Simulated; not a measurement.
# Be2Ag2, r2SCAN: a self-consistent calculation at fixed positions

Program: an electronic-structure code (development build), plane waves with its own PAW datasets. The cell is a known structure type with other elements put in, at an estimated volume. It was generated, and needn't be a real material.

## Input

Lengths are in Å, energies in eV and positions fractional. Keys for the starting density, mixing and convergence are left out.

```yaml
crystal:
  lattice:
    - [0.0, 3.103074, 0.0]
    - [3.103074, 0.0, 0.0]
    - [1.551537, 1.551537, -5.306908]
  atoms:
    - { symbol: Be, position: [0.0, 0.0, 0.0] }
    - { symbol: Be, position: [0.75, 0.25, 0.5] }
    - { symbol: Ag, position: [0.5, 0.5, 0.0] }
    - { symbol: Ag, position: [0.25, 0.75, 0.5] }
kpoints:
  mp_grid: { grid: [6, 6, 4], shift: [0.5, 0.5, 0.0] }
magnetization:
  spin_polarized: false
scf:
  occupations: { method: fermi_dirac }
  lower_state_search: "off"
hamiltonian:
  pseudopotentials: { kind: paw }
  xc: r2scan
basis:
  ecutwfc: 500
```

## Result

- Free energy: -15391.6857 eV per cell, -3847.9214 eV per atom (its zero depends on the PAW datasets)
- Energy extrapolated to zero smearing: -15391.6727 eV per cell
- Valence electrons: 42
- k-points at the start of the run: 45
- Spin: not polarised

Electrons near each atom are the smooth valence density's integral over a sphere (radii in Å: Be 1.31, Ag 1.40). The spheres may overlap, only waves up to 11 Å⁻¹ are summed, and the values aren't ionic charges.

| Atom | Electrons |
|---|---|
| Be 1 | 2.32 |
| Be 2 | 2.32 |
| Ag 3 | 18.46 |
| Ag 4 | 18.46 |

Long-wave Fourier components of the smooth valence density, as its integral over the cell times exp(-iG·r), in electrons:

| h k l | d, Å | Re | Im |
|---|---|---|---|
| 0 1 0 | 2.978 | -12.0 | 12.0 |
| 0 1 1 | 2.978 | -12.0 | -12.0 |
| 1 0 0 | 2.978 | -12.0 | -12.0 |
| 1 0 1 | 2.978 | -12.0 | 12.0 |
| 0 0 2 | 2.654 | 23.6 | 0.00 |
| 0 1 2 | 2.333 | -9.84 | 9.84 |
| 0 1 -1 | 2.333 | -9.84 | -9.84 |
| 1 0 2 | 2.333 | -9.84 | -9.84 |
| 1 0 -1 | 2.333 | -9.84 | 9.84 |
| 1 1 0 | 2.028 | 16.9 | 0.00 |
| 1 1 2 | 2.028 | 16.9 | 0.00 |
| 1 -1 1 | 2.028 | 16.9 | 0.00 |
| 1 -1 -1 | 2.028 | 16.9 | 0.00 |
| 0 1 3 | 1.752 | -6.77 | -6.77 |

This state isn't known to be the ground state.
